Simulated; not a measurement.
# Ba2BiSbO6, r2SCAN: a self-consistent calculation at fixed positions

Program: an electronic-structure code (development build), plane waves with its own PAW datasets. The cell is disordered. It was generated, and needn't be a real material.

## Input

Lengths are in Å, energies in eV and positions fractional. Keys for the starting density, mixing and convergence are left out.

```yaml
crystal:
  lattice:
    - [5.24184, 0.477664, -1.163479]
    - [-0.161179, 5.417682, 1.057558]
    - [-0.086922, -0.655743, 5.599767]
  atoms:
    - { symbol: Ba, position: [0.179122, 0.084555, 0.43281] }
    - { symbol: Ba, position: [0.569236, 0.226067, 0.011005] }
    - { symbol: Bi, position: [0.504919, 0.564638, 0.491579] }
    - { symbol: Sb, position: [0.072862, 0.859951, 0.923513] }
    - { symbol: O, position: [0.718612, 0.894622, 0.399895] }
    - { symbol: O, position: [0.879981, 0.460967, 0.769178] }
    - { symbol: O, position: [0.09837, 0.64102, 0.271585] }
    - { symbol: O, position: [0.857264, 0.47753, 0.357462] }
    - { symbol: O, position: [0.789354, 0.10287, 0.654723] }
    - { symbol: O, position: [0.543427, 0.706302, 0.878258] }
kpoints:
  mp_grid: { grid: [4, 3, 4], shift: [0.0, 0.5, 0.5] }
magnetization:
  spin_polarized: false
scf:
  occupations: { method: fermi_dirac, width: 0.0118 }
  lower_state_search: "off"
hamiltonian:
  pseudopotentials: { kind: paw }
  xc: r2scan
basis:
  ecutwfc: 500
```

## Result

- Free energy: -34240.8632 eV per cell, -3424.0863 eV per atom (its zero depends on the PAW datasets)
- Energy extrapolated to zero smearing: -34240.8622 eV per cell
- Valence electrons: 86
- k-points at the start of the run: 24
- Spin: not polarised

Electrons near each atom are the smooth valence density's integral over a sphere (radii in Å: Ba 1.40, Bi 1.40, Sb 1.40, O 0.95). The spheres may overlap, only waves up to 11 Å⁻¹ are summed, and the values aren't ionic charges.

| Atom | Electrons |
|---|---|
| Ba 1 | 7.49 |
| Ba 2 | 7.45 |
| Bi 3 | 12.84 |
| Sb 4 | 13.00 |
| O 5 | 5.52 |
| O 6 | 5.48 |
| O 7 | 5.58 |
| O 8 | 5.51 |
| O 9 | 5.49 |
| O 10 | 5.49 |

Long-wave Fourier components of the smooth valence density, as the integral over the cell of the density times exp(-iG·r), in electrons:

| h k l | d, Å | Re | Im |
|---|---|---|---|
| 0 1 0 | 5.502 | -3.23 | 11.6 |
| 0 0 1 | 5.455 | -7.38 | 2.75 |
| 1 0 0 | 5.230 | 2.95 | 9.02 |
| 1 0 -1 | 4.335 | 11.4 | -5.11 |
| 0 1 1 | 4.046 | 8.88 | 7.07 |
| 1 1 0 | 3.862 | 13.9 | -2.45 |
| 1 -1 0 | 3.723 | 2.55 | -7.00 |
| 0 1 -1 | 3.723 | 7.45 | -0.56 |
| 1 -1 -1 | 3.466 | -6.37 | -15.4 |
| 1 0 1 | 3.388 | 1.34 | -6.17 |
| 1 1 -1 | 3.348 | -1.35 | -0.05 |
| 1 1 1 | 2.987 | 7.84 | 14.6 |
| 1 -1 1 | 2.793 | -7.73 | -10.4 |
| 0 2 0 | 2.751 | 7.71 | -3.38 |

This state isn't known to be the ground state.
